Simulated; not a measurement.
# CdRhO6C2, LDA: a self-consistent calculation at fixed positions

Program: an electronic-structure code (development build), plane waves with its own PAW datasets. The cell is a crystal's, with a point defect. It was generated, and needn't be a real material.

## Input

Lengths are in Å, energies in eV and positions fractional. Keys for the starting density, mixing and convergence are left out.

```yaml
crystal:
  lattice:
    - [2.427779, 4.202341, -0.06062]
    - [-2.431142, 4.204282, -0.098078]
    - [0.042002, -2.902208, 5.378594]
  atoms:
    - { symbol: Cd, position: [0.993926, 0.006813, 0.006737] }
    - { symbol: Rh, position: [0.483362, 0.487867, 0.490004] }
    - { symbol: O, position: [0.285109, 0.249723, 0.741191] }
    - { symbol: C, position: [0.730882, 0.769873, 0.279621] }
    - { symbol: O, position: [0.752271, 0.797257, 0.811109] }
    - { symbol: O, position: [0.289181, 0.747835, 0.844841] }
    - { symbol: O, position: [0.735352, 0.298704, 0.820656] }
    - { symbol: C, position: [0.266841, 0.210033, 0.182466] }
    - { symbol: O, position: [0.69877, 0.212699, 0.142859] }
    - { symbol: O, position: [0.235909, 0.686107, 0.176803] }
kpoints:
  mp_grid: { grid: [5, 5, 4], shift: [0.0, 0.5, 0.0] }
magnetization:
  spin_polarized: false
scf:
  occupations: { method: fermi_dirac }
  lower_state_search: "off"
hamiltonian:
  pseudopotentials: { kind: paw }
  xc: lda
basis:
  ecutwfc: 420
```

## Result

- Free energy: -18171.8464 eV per cell, -1817.1846 eV per atom (its zero depends on the PAW datasets)
- Energy extrapolated to zero smearing: -18171.7026 eV per cell
- Valence electrons: 81
- k-points at the start of the run: 51
- Spin: not polarised

Electrons near each atom are the smooth valence density's integral over a sphere (radii in Å: Cd 1.40, Rh 1.40, O 0.95, C 1.06). The spheres may overlap, only waves up to 11 Å⁻¹ are summed, and the values aren't ionic charges.

| Atom | Electrons |
|---|---|
| Cd 1 | 22.77 |
| Rh 2 | 15.98 |
| O 3 | 5.11 |
| C 4 | 2.81 |
| O 5 | 5.68 |
| O 6 | 5.60 |
| O 7 | 5.49 |
| C 8 | 3.66 |
| O 9 | 5.81 |
| O 10 | 5.52 |

Long-wave Fourier components of the smooth valence density, as its integral over the cell times exp(-iG·r), in electrons:

| h k l | d, Å | Re | Im |
|---|---|---|---|
| 0 0 1 | 5.322 | 16.5 | 3.03 |
| 1 1 -1 | 4.101 | 6.91 | 4.01 |
| 1 0 0 | 4.061 | -1.66 | -0.86 |
| 0 1 0 | 4.036 | 2.90 | -1.93 |
| 0 1 -1 | 3.772 | 26.2 | 0.60 |
| 1 0 -1 | 3.729 | 26.4 | 3.43 |
| 1 1 0 | 3.661 | 30.0 | 6.96 |
| 1 1 -2 | 2.950 | 21.9 | 0.20 |
| 1 0 1 | 2.887 | 20.5 | 1.59 |
| 0 1 1 | 2.850 | 23.3 | 0.79 |
| 0 0 2 | 2.661 | 4.76 | 1.56 |
| 0 1 -2 | 2.584 | 9.16 | 1.43 |
| 1 0 -2 | 2.550 | 8.00 | 2.71 |
| 1 1 1 | 2.497 | 11.0 | -4.47 |

This state isn't known to be the ground state.
